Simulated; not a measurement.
# F2Rh2Cl2Pb4, PBE +U: a self-consistent calculation at fixed positions

Program: an electronic-structure code (development build), plane waves with its own PAW datasets. The cell is a known structure type with other elements put in, at an estimated volume. It was generated, and needn't be a real material.

## Input

Lengths are in Å, energies in eV and positions fractional. Keys for the starting density, mixing and convergence are left out.

```yaml
crystal:
  lattice:
    - [-5.81593755, 0.0, 0.0]
    - [0.0, -5.7904581, 0.0]
    - [0.0, 2.89522905, 6.34009028]
  atoms:
    - { symbol: F, position: [0.5, 0.25, 0.5] }
    - { symbol: F, position: [0.5, 0.75, 0.5] }
    - { symbol: Rh, position: [0.0, 0.25, 0.5] }
    - { symbol: Rh, position: [0.0, 0.75, 0.5] }
    - { symbol: Cl, position: [0.7773, 0.25, 0.0] }
    - { symbol: Cl, position: [0.2227, 0.75, 0.0] }
    - { symbol: Pb, position: [0.77954, 0.89651, 0.29302] }
    - { symbol: Pb, position: [0.22046, 0.39651, 0.29302] }
    - { symbol: Pb, position: [0.77954, 0.60349, 0.70698] }
    - { symbol: Pb, position: [0.22046, 0.10349, 0.70698] }
kpoints:
  mp_grid: { grid: [3, 4, 3], shift: [0.0, 0.5, 0.5] }
magnetization:
  spin_polarized: true
scf:
  occupations: { method: fermi_dirac }
hamiltonian:
  pseudopotentials: { kind: paw }
  xc: pbe
  hubbard:
    projectors: all-electron-ortho-atomic
    sites: [{ species: Rh, l: d, u_eff: 3.89 }]
    double_counting: amf
basis:
  ecutwfc: 420
```

## Result

- Free energy: -64202.7096 eV per cell, -6420.2710 eV per atom (its zero depends on the PAW datasets)
- Energy extrapolated to zero smearing: -64202.6681 eV per cell
- Valence electrons: 118
- k-points at the start of the run: 12
- Spin: collinear, with every site's spin moment under 0.01 μB

Electrons near each atom are the smooth valence density's integral over a sphere (radii in Å: F 0.96, Rh 1.40, Cl 1.28, Pb 1.40). The spheres may overlap, only waves up to 11 Å⁻¹ are summed, and the values aren't ionic charges.

| Atom | Electrons |
|---|---|
| F 1 | 6.66 |
| F 2 | 6.66 |
| Rh 3 | 17.14 |
| Rh 4 | 17.14 |
| Cl 5 | 6.14 |
| Cl 6 | 6.14 |
| Pb 7 | 12.27 |
| Pb 8 | 12.27 |
| Pb 9 | 12.27 |
| Pb 10 | 12.27 |

Long-wave Fourier components of the smooth valence density, as its integral over the cell times exp(-iG·r), in electrons:

| h k l | d, Å | Re | Im |
|---|---|---|---|
| 0 0 1 | 6.340 | -44.2 | 0.00 |
| 1 0 0 | 5.816 | 27.2 | 0.00 |
| 1 0 1 | 4.286 | -14.9 | 0.00 |
| 1 0 -1 | 4.286 | -14.9 | 0.00 |
| 1 1 0 | 3.904 | -12.9 | 0.00 |
| 1 1 -1 | 3.904 | -12.9 | 0.00 |
| 1 -1 0 | 3.904 | 12.9 | 0.00 |
| 1 -1 1 | 3.904 | 12.9 | 0.00 |
| 0 0 2 | 3.170 | 14.6 | 0.00 |
| 1 1 1 | 2.944 | 33.4 | 0.00 |
| 1 1 -2 | 2.944 | 33.4 | 0.00 |
| 1 -1 2 | 2.944 | -33.4 | 0.00 |
| 1 -1 -1 | 2.944 | -33.4 | 0.00 |
| 2 0 0 | 2.908 | -1.37 | 0.00 |

This state isn't known to be the ground state.
